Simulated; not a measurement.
# I2Lu2Cd2Te6, r2SCAN: a self-consistent calculation at fixed positions

Program: an electronic-structure code (development build), plane waves with its own PAW datasets. The cell is a known structure type with other elements put in, at an estimated volume. It was generated, and needn't be a real material.

## Input

Lengths are in Å, energies in eV and positions fractional. Keys for the starting density, mixing and convergence are left out.

```yaml
crystal:
  lattice:
    - [4.382264, 0.0, 0.0]
    - [2.191132, -8.303523, 0.0]
    - [0.0, 0.0, -11.509853]
  atoms:
    - { symbol: I, position: [0.74838, 0.50324, 0.25] }
    - { symbol: I, position: [0.25162, 0.49676, 0.75] }
    - { symbol: Lu, position: [0.0, 0.0, 0.5] }
    - { symbol: Lu, position: [0.0, 0.0, 0.0] }
    - { symbol: Cd, position: [0.45883, 0.08234, 0.25] }
    - { symbol: Cd, position: [0.54117, 0.91766, 0.75] }
    - { symbol: Te, position: [0.37814, 0.24372, 0.4571] }
    - { symbol: Te, position: [0.62186, 0.75628, 0.9571] }
    - { symbol: Te, position: [0.62186, 0.75628, 0.5429] }
    - { symbol: Te, position: [0.37814, 0.24372, 0.0429] }
    - { symbol: Te, position: [0.0632, 0.8736, 0.25] }
    - { symbol: Te, position: [0.9368, 0.1264, 0.75] }
kpoints:
  mp_grid: { grid: [4, 2, 2], shift: [0.0, 0.5, 0.0] }
magnetization:
  spin_polarized: false
scf:
  occupations: { method: fermi_dirac }
  lower_state_search: "off"
hamiltonian:
  pseudopotentials: { kind: paw }
  xc: r2scan
basis:
  ecutwfc: 500
```

## Result

- Free energy: -103055.9528 eV per cell, -8587.9961 eV per atom (its zero depends on the PAW datasets)
- Energy extrapolated to zero smearing: -103055.7608 eV per cell
- Valence electrons: 220
- k-points at the start of the run: 8
- Spin: not polarised

Electrons near each atom are the smooth valence density's integral over a sphere (radii in Å: I 1.40, Lu 1.40, Cd 1.40, Te 1.40). The spheres may overlap, only waves up to 11 Å⁻¹ are summed, and the values aren't ionic charges.

| Atom | Electrons |
|---|---|
| I 1 | 14.96 |
| I 2 | 14.96 |
| Lu 3 | 22.77 |
| Lu 4 | 22.77 |
| Cd 5 | 18.83 |
| Cd 6 | 18.83 |
| Te 7 | 14.11 |
| Te 8 | 14.11 |
| Te 9 | 14.11 |
| Te 10 | 14.11 |
| Te 11 | 14.15 |
| Te 12 | 14.15 |

Long-wave Fourier components of the smooth valence density, as its integral over the cell times exp(-iG·r), in electrons:

| h k l | d, Å | Re | Im |
|---|---|---|---|
| 0 1 0 | 8.303 | 70.7 | 0.00 |
| 0 1 1 | 6.734 | -12.3 | 0.00 |
| 0 1 -1 | 6.734 | 12.3 | 0.00 |
| 0 0 2 | 5.755 | -0.90 | 0.00 |
| 0 1 2 | 4.730 | 23.8 | 0.00 |
| 0 1 -2 | 4.730 | 23.8 | 0.00 |
| 1 0 0 | 4.237 | -3.64 | 0.00 |
| 1 1 0 | 4.237 | -3.64 | 0.00 |
| 0 2 0 | 4.152 | 34.1 | 0.00 |
| 1 0 1 | 3.976 | -0.69 | 0.00 |
| 1 0 -1 | 3.976 | 0.69 | 0.00 |
| 1 1 1 | 3.976 | 0.69 | 0.00 |
| 1 1 -1 | 3.976 | -0.69 | 0.00 |
| 0 2 1 | 3.905 | -5.90 | 0.00 |

This state isn't known to be the ground state.
